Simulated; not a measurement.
# Rh12Hf4, PBE: a self-consistent calculation at fixed positions

Program: an electronic-structure code (development build), plane waves with its own PAW datasets. The cell is a slab in vacuum. It was generated, and needn't be a real material.

## Input

Lengths are in Å, energies in eV and positions fractional. Keys for the starting density, mixing and convergence are left out.

```yaml
crystal:
  lattice:
    - [4.121484, 0.0, 0.0]
    - [0.011593, -4.012022, 0.0]
    - [0.0, 0.0, 27.183926]
  atoms:
    - { symbol: Rh, position: [0.088458, 0.571177, 0.107354] }
    - { symbol: Rh, position: [0.007489, 0.513428, 0.270488] }
    - { symbol: Rh, position: [0.029408, 0.527594, 0.419584] }
    - { symbol: Rh, position: [0.134034, 0.63469, 0.55424] }
    - { symbol: Rh, position: [0.539514, 0.503856, 0.033151] }
    - { symbol: Rh, position: [0.57654, 0.592789, 0.18768] }
    - { symbol: Rh, position: [0.567374, 0.630917, 0.333026] }
    - { symbol: Rh, position: [0.564273, 0.59713, 0.476877] }
    - { symbol: Rh, position: [0.492119, 0.01723, 0.115227] }
    - { symbol: Rh, position: [0.583867, 0.074298, 0.26489] }
    - { symbol: Rh, position: [0.602132, 0.143279, 0.406738] }
    - { symbol: Rh, position: [0.669054, 0.095454, 0.56531] }
    - { symbol: Hf, position: [0.992303, 0.00323, 0.039213] }
    - { symbol: Hf, position: [0.038556, 0.031885, 0.190386] }
    - { symbol: Hf, position: [0.052964, 0.985588, 0.34775] }
    - { symbol: Hf, position: [0.029134, 0.135321, 0.489342] }
kpoints:
  mp_grid: { grid: [5, 5, 1], shift: [0.5, 0.0, 0.0] }
magnetization:
  spin_polarized: false
scf:
  occupations: { method: fermi_dirac }
  lower_state_search: "off"
hamiltonian:
  pseudopotentials: { kind: paw }
  xc: pbe
basis:
  ecutwfc: 420
```

## Result

- Free energy: -139721.2923 eV per cell, -8732.5808 eV per atom (its zero depends on the PAW datasets)
- Energy extrapolated to zero smearing: -139720.9471 eV per cell
- Valence electrons: 308
- k-points at the start of the run: 13
- Spin: not polarised

Electrons near each atom are the smooth valence density's integral over a sphere (radii in Å: Rh 1.40, Hf 1.40). The spheres may overlap, only waves up to 11 Å⁻¹ are summed, and the values aren't ionic charges.

| Atom | Electrons |
|---|---|
| Rh 1 | 16.29 |
| Rh 2 | 16.28 |
| Rh 3 | 16.60 |
| Rh 4 | 16.09 |
| Rh 5 | 16.12 |
| Rh 6 | 16.22 |
| Rh 7 | 16.45 |
| Rh 8 | 16.33 |
| Rh 9 | 16.27 |
| Rh 10 | 16.26 |
| Rh 11 | 16.48 |
| Rh 12 | 16.00 |
| Hf 13 | 23.87 |
| Hf 14 | 23.94 |
| Hf 15 | 24.21 |
| Hf 16 | 24.19 |

Long-wave Fourier components of the smooth valence density, as its integral over the cell times exp(-iG·r), in electrons:

| h k l | d, Å | Re | Im |
|---|---|---|---|
| 0 0 1 | 27.184 | -46.5 | -150 |
| 0 0 2 | 13.592 | 44.1 | -19.9 |
| 0 0 3 | 9.061 | -22.0 | -27.7 |
| 0 0 4 | 6.796 | 18.5 | -34.9 |
| 0 0 5 | 5.437 | 0.82 | -2.40 |
| 0 0 6 | 4.531 | 11.4 | -36.7 |
| 1 0 0 | 4.122 | 36.0 | 11.2 |
| 1 0 1 | 4.075 | -5.16 | -22.9 |
| 1 0 -1 | 4.075 | -14.7 | 7.45 |
| 0 1 0 | 4.012 | 27.6 | 0.56 |
| 0 1 1 | 3.969 | 9.37 | -4.79 |
| 0 1 -1 | 3.969 | -1.94 | 26.8 |
| 1 0 2 | 3.944 | 4.36 | -0.49 |
| 1 0 -2 | 3.944 | 20.1 | -2.54 |

This state isn't known to be the ground state.
